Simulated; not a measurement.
# Os2LuSi2, PBE: a self-consistent calculation at fixed positions

Program: an electronic-structure code (development build), plane waves with its own PAW datasets. The cell is strained, with displaced atoms. It was generated, and needn't be a real material.

## Input

Lengths are in Å, energies in eV and positions fractional. Keys for the starting density, mixing and convergence are left out.

```yaml
crystal:
  lattice:
    - [-0.033955, 4.186841, -0.019874]
    - [3.95984, -0.033955, 0.017248]
    - [1.942902, 2.099534, -4.633134]
  atoms:
    - { symbol: Os, position: [0.741079, 0.24166, 0.488612] }
    - { symbol: Os, position: [0.269662, 0.760227, 0.500694] }
    - { symbol: Lu, position: [0.02448, 0.995302, 0.988732] }
    - { symbol: Si, position: [0.382918, 0.377793, 0.233806] }
    - { symbol: Si, position: [0.623872, 0.619667, 0.762176] }
kpoints:
  mp_grid: { grid: [5, 5, 4], shift: [0.0, 0.5, 0.5] }
magnetization:
  spin_polarized: false
scf:
  occupations: { method: fermi_dirac }
  lower_state_search: "off"
hamiltonian:
  pseudopotentials: { kind: paw }
  xc: pbe
basis:
  ecutwfc: 420
```

## Result

- Free energy: -38775.8056 eV per cell, -7755.1611 eV per atom (its zero depends on the PAW datasets)
- Energy extrapolated to zero smearing: -38775.7576 eV per cell
- Valence electrons: 65
- k-points at the start of the run: 50
- Spin: not polarised

Electrons near each atom are the smooth valence density's integral over a sphere (radii in Å: Os 1.40, Lu 1.40, Si 1.40). The spheres may overlap, only waves up to 11 Å⁻¹ are summed, and the values aren't ionic charges.

| Atom | Electrons |
|---|---|
| Os 1 | 15.28 |
| Os 2 | 15.29 |
| Lu 3 | 22.96 |
| Si 4 | 4.45 |
| Si 5 | 4.39 |

Long-wave Fourier components of the smooth valence density, as its integral over the cell times exp(-iG·r), in electrons:

| h k l | d, Å | Re | Im |
|---|---|---|---|
| 0 0 1 | 4.631 | -3.77 | 0.64 |
| 1 0 1 | 3.829 | 19.4 | -1.59 |
| 1 0 0 | 3.801 | 14.4 | -2.86 |
| 0 1 0 | 3.652 | 17.8 | 0.54 |
| 0 1 1 | 3.630 | 14.2 | 1.80 |
| 1 -1 0 | 2.901 | 0.98 | -2.66 |
| 1 1 1 | 2.853 | 1.59 | -0.79 |
| 1 0 2 | 2.496 | 13.5 | -0.26 |
| 1 0 -1 | 2.474 | 16.2 | -3.43 |
| 1 -1 1 | 2.473 | 29.4 | -1.62 |
| 0 1 -1 | 2.445 | 15.3 | -0.61 |
| 1 -1 -1 | 2.444 | 28.7 | -4.63 |
| 1 1 2 | 2.429 | 28.6 | 0.63 |
| 1 1 0 | 2.429 | 28.7 | -2.39 |

This state isn't known to be the ground state.
